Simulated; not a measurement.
# RhCe2Si8, a composed functional: a self-consistent calculation at fixed positions

Program: an electronic-structure code (development build), plane waves with its own PAW datasets. The cell is a known structure type with other elements put in, then strained and with its atoms displaced. It was generated, and needn't be a real material.

## Input

Lengths are in Å, energies in eV and positions fractional. Keys for the starting density, mixing and convergence are left out.

```yaml
crystal:
  lattice:
    - [4.156848, 0.008429, -0.009901]
    - [0.008429, 4.173452, 0.001568]
    - [-0.025983, 0.004115, 10.976666]
  atoms:
    - { symbol: Rh, position: [0.070981, 0.034576, 0.006272] }
    - { symbol: Ce, position: [0.989418, 0.01092, 0.303892] }
    - { symbol: Ce, position: [0.038056, 0.962686, 0.680195] }
    - { symbol: Si, position: [0.433993, 0.004821, 0.503278] }
    - { symbol: Si, position: [0.971966, 0.440449, 0.457787] }
    - { symbol: Si, position: [0.502623, 0.974581, 0.104305] }
    - { symbol: Si, position: [0.974859, 0.507139, 0.126658] }
    - { symbol: Si, position: [0.470675, 0.984553, 0.861918] }
    - { symbol: Si, position: [0.996938, 0.486252, 0.888367] }
    - { symbol: Si, position: [0.444777, 0.494205, 0.297279] }
    - { symbol: Si, position: [0.534308, 0.48177, 0.685325] }
kpoints:
  mp_grid: { grid: [4, 4, 2], shift: [0.0, 0.0, 0.5] }
magnetization:
  spin_polarized: false
scf:
  occupations: { method: fermi_dirac }
  lower_state_search: "off"
hamiltonian:
  pseudopotentials: { kind: paw }
  xc: { exchange: { rpw86: 0.2, slater: 0.8 }, correlation: lyp }
basis:
  ecutwfc: 420
```

## Result

- Free energy: -23890.0506 eV per cell, -2171.8228 eV per atom (its zero depends on the PAW datasets)
- Energy extrapolated to zero smearing: -23889.9118 eV per cell
- Valence electrons: 73
- k-points at the start of the run: 16
- Spin: not polarised

Electrons near each atom are the smooth valence density's integral over a sphere (radii in Å: Rh 1.40, Ce 1.40, Si 1.40). The spheres may overlap, only waves up to 11 Å⁻¹ are summed, and the values aren't ionic charges.

| Atom | Electrons |
|---|---|
| Rh 1 | 16.96 |
| Ce 2 | 9.75 |
| Ce 3 | 9.63 |
| Si 4 | 3.34 |
| Si 5 | 3.43 |
| Si 6 | 3.75 |
| Si 7 | 3.49 |
| Si 8 | 3.46 |
| Si 9 | 3.38 |
| Si 10 | 3.33 |
| Si 11 | 3.21 |

Long-wave Fourier components of the smooth valence density, as its integral over the cell times exp(-iG·r), in electrons:

| h k l | d, Å | Re | Im |
|---|---|---|---|
| 0 0 1 | 10.977 | 8.81 | -1.78 |
| 0 0 2 | 5.488 | 3.66 | -1.57 |
| 0 1 0 | 4.173 | 23.0 | -2.42 |
| 1 0 0 | 4.157 | 22.1 | -7.76 |
| 0 1 1 | 3.902 | 6.70 | -2.08 |
| 0 1 -1 | 3.900 | 10.4 | -2.25 |
| 1 0 -1 | 3.893 | 6.52 | -2.70 |
| 1 0 1 | 3.881 | 8.99 | -6.29 |
| 0 0 3 | 3.659 | 19.4 | -0.81 |
| 0 1 2 | 3.323 | 7.58 | -5.34 |
| 1 0 -2 | 3.321 | 5.75 | -4.17 |
| 0 1 -2 | 3.321 | 4.62 | -1.38 |
| 1 0 2 | 3.306 | 4.08 | -5.03 |
| 1 1 0 | 2.951 | 13.2 | -8.01 |

This state isn't known to be the ground state.
